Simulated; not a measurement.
# I2Mg2Sb2S, a composed functional: a self-consistent calculation at fixed positions

Program: an electronic-structure code (development build), plane waves with its own PAW datasets. The cell is a crystal's, with a point defect. It was generated, and needn't be a real material.

## Input

Lengths are in Å, energies in eV and positions fractional. Keys for the starting density, mixing and convergence are left out.

```yaml
crystal:
  lattice:
    - [-3.94882, -0.016873, 3.96836]
    - [3.914844, -0.000772, 3.934385]
    - [0.016101, 7.877058, -0.017646]
  atoms:
    - { symbol: I, position: [0.00202, 0.506882, 0.240498] }
    - { symbol: I, position: [0.485559, 0.019042, 0.752977] }
    - { symbol: Mg, position: [0.013159, 0.989521, 0.496976] }
    - { symbol: Mg, position: [0.510418, 0.492289, 0.997992] }
    - { symbol: Sb, position: [0.994796, 0.991541, 1.5e-05] }
    - { symbol: Sb, position: [0.48713, 0.466609, 0.496117] }
    - { symbol: S, position: [0.070003, 0.541527, 0.696478] }
kpoints:
  mp_grid: { grid: [3, 3, 3], shift: [0.5, 0.5, 0.0] }
magnetization:
  spin_polarized: false
scf:
  occupations: { method: cold, width: 0.0749 }
  lower_state_search: "off"
hamiltonian:
  pseudopotentials: { kind: paw }
  xc: { exchange: { rpbe: 0.56, rpw86: 0.44 }, correlation: pbe }
basis:
  ecutwfc: 420
```

## Result

- Free energy: -32873.0516 eV per cell, -4696.1502 eV per atom (its zero depends on the PAW datasets)
- Energy extrapolated to zero smearing: -32873.0505 eV per cell
- Valence electrons: 90
- k-points at the start of the run: 14
- Spin: not polarised

Electrons near each atom are the smooth valence density's integral over a sphere (radii in Å: I 1.40, Mg 1.40, Sb 1.40, S 1.32). The spheres may overlap, only waves up to 11 Å⁻¹ are summed, and the values aren't ionic charges.

| Atom | Electrons |
|---|---|
| I 1 | 15.00 |
| I 2 | 15.01 |
| Mg 3 | 8.53 |
| Mg 4 | 8.53 |
| Sb 5 | 12.82 |
| Sb 6 | 12.83 |
| S 7 | 5.06 |

Long-wave Fourier components of the smooth valence density, as its integral over the cell times exp(-iG·r), in electrons:

| h k l | d, Å | Re | Im |
|---|---|---|---|
| 0 0 1 | 7.877 | -0.56 | 4.75 |
| 1 0 0 | 5.598 | 4.43 | -4.27 |
| 0 1 0 | 5.550 | -4.43 | -1.62 |
| 1 0 -1 | 4.576 | 3.36 | 25.8 |
| 1 0 1 | 4.550 | 8.75 | -19.5 |
| 0 1 -1 | 4.538 | 6.32 | -20.6 |
| 0 1 1 | 4.537 | 8.40 | 24.1 |
| 1 1 0 | 3.951 | 8.88 | 7.19 |
| 0 0 2 | 3.938 | 9.33 | -2.40 |
| 1 -1 0 | 3.932 | 8.59 | -5.91 |
| 1 1 -1 | 3.538 | 2.01 | 0.07 |
| 1 1 1 | 3.526 | -1.32 | -5.38 |
| 1 -1 -1 | 3.524 | -1.15 | 4.34 |
| 1 -1 1 | 3.512 | 1.71 | -2.08 |

This state isn't known to be the ground state.
